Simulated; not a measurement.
# LiAs, r2SCAN0: a self-consistent calculation at fixed positions

Program: an electronic-structure code (development build), plane waves with its own PAW datasets. The cell is a known structure type with other elements put in, at an estimated volume. It was generated, and needn't be a real material.

## Input

Lengths are in Å, energies in eV and positions fractional. Keys for the starting density, mixing and convergence are left out.

```yaml
crystal:
  lattice:
    - [0.0, 2.599877, 2.599877]
    - [2.599877, 0.0, 2.599877]
    - [2.599877, 2.599877, 0.0]
  atoms:
    - { symbol: Li, position: [0.0, 0.0, 0.0] }
    - { symbol: As, position: [0.5, 0.5, 0.5] }
kpoints:
  mp_grid: { grid: [4, 4, 4], shift: [0, 0, 0] }
magnetization:
  spin_polarized: false
scf:
  occupations: { method: fermi_dirac }
hamiltonian:
  pseudopotentials: { kind: paw }
  xc: r2scan0
basis:
  ecutwfc: 500
```

## Result

The hybrid ran on the mesh above. Its free energy and density were then corrected to a 6×6×6 mesh, by adding the change that an r2SCAN run showed between the two meshes.

- Free energy: -5068.4487 eV per cell, -2534.2243 eV per atom (its zero depends on the PAW datasets)
- Valence electrons: 18
- k-points at the start of the run: 8
- Spin: not polarised

Electrons near each atom are the smooth valence density's integral over a sphere (radii in Å: Li 1.40, As 1.40). The spheres may overlap, only waves up to 11 Å⁻¹ are summed, and the values aren't ionic charges.

| Atom | Electrons |
|---|---|
| Li 1 | 2.97 |
| As 2 | 13.74 |

Long-wave Fourier components of the smooth valence density, as the integral over the cell of the density times exp(-iG·r), in electrons:

| h k l | d, Å | Re | Im |
|---|---|---|---|
| 0 0 1 | 3.002 | -8.14 | 0.00 |
| 0 1 0 | 3.002 | -8.14 | 0.00 |
| 1 0 0 | 3.002 | -8.14 | 0.00 |
| 1 1 1 | 3.002 | -8.14 | 0.00 |
| 0 1 1 | 2.600 | 10.7 | 0.00 |
| 1 0 1 | 2.600 | 10.7 | 0.00 |
| 1 1 0 | 2.600 | 10.7 | 0.00 |
| 1 2 1 | 1.838 | 7.95 | 0.00 |
| 2 1 1 | 1.838 | 7.95 | 0.00 |
| 0 1 -1 | 1.838 | 7.95 | 0.00 |
| 1 0 -1 | 1.838 | 7.95 | 0.00 |
| 1 1 2 | 1.838 | 7.95 | 0.00 |
| 1 -1 0 | 1.838 | 7.95 | 0.00 |
| 0 1 2 | 1.568 | -4.14 | 0.00 |

This state isn't known to be the ground state.
